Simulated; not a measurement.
# LaS2Cs, r2SCAN: a self-consistent calculation at fixed positions

Program: an electronic-structure code (development build), plane waves with its own PAW datasets. The cell is a known structure type with other elements put in, at an estimated volume. It was generated, and needn't be a real material.

## Input

Lengths are in Å, energies in eV and positions fractional. Keys for the starting density, mixing and convergence are left out.

```yaml
crystal:
  lattice:
    - [2.119231, 3.670611, 0.0]
    - [-2.119231, 3.670611, 0.0]
    - [-2.119231, 1.223533, 7.871916]
  atoms:
    - { symbol: La, position: [0.5, 0.0, 0.5] }
    - { symbol: S, position: [0.232, 0.536, 0.696] }
    - { symbol: S, position: [0.768, 0.464, 0.304] }
    - { symbol: Cs, position: [0.0, 0.0, 0.0] }
kpoints:
  mp_grid: { grid: [5, 5, 3], shift: [0.0, 0.5, 0.5] }
magnetization:
  spin_polarized: false
scf:
  occupations: { method: methfessel_paxton, width: 0.18 }
  lower_state_search: "off"
hamiltonian:
  pseudopotentials: { kind: paw }
  xc: r2scan
basis:
  ecutwfc: 500
```

## Result

- Free energy: -13770.8463 eV per cell, -3442.7116 eV per atom (its zero depends on the PAW datasets)
- Energy extrapolated to zero smearing: -13770.8463 eV per cell
- Valence electrons: 32
- k-points at the start of the run: 24
- Spin: not polarised

Electrons near each atom are the smooth valence density's integral over a sphere (radii in Å: La 1.40, S 1.32, Cs 1.40). The spheres may overlap, only waves up to 11 Å⁻¹ are summed, and the values aren't ionic charges.

| Atom | Electrons |
|---|---|
| La 1 | 8.15 |
| S 2 | 5.40 |
| S 3 | 5.40 |
| Cs 4 | 6.71 |

Long-wave Fourier components of the smooth valence density, as its integral over the cell times exp(-iG·r), in electrons:

| h k l | d, Å | Re | Im |
|---|---|---|---|
| 0 0 1 | 7.872 | -5.39 | 0.00 |
| 0 0 2 | 3.936 | 4.25 | 0.00 |
| 0 1 1 | 3.627 | -0.24 | 0.00 |
| 1 0 0 | 3.627 | -0.24 | 0.00 |
| 1 1 0 | 3.627 | -0.24 | 0.00 |
| 0 1 0 | 3.505 | 2.27 | 0.00 |
| 1 1 1 | 3.505 | 2.27 | 0.00 |
| 1 0 -1 | 3.505 | 2.27 | 0.00 |
| 0 1 2 | 3.117 | 12.7 | 0.00 |
| 1 0 1 | 3.117 | 12.7 | 0.00 |
| 1 1 -1 | 3.117 | 12.7 | 0.00 |
| 0 1 -1 | 2.898 | 1.73 | 0.00 |
| 1 1 2 | 2.898 | 1.73 | 0.00 |
| 1 0 -2 | 2.898 | 1.73 | 0.00 |

This state isn't known to be the ground state.
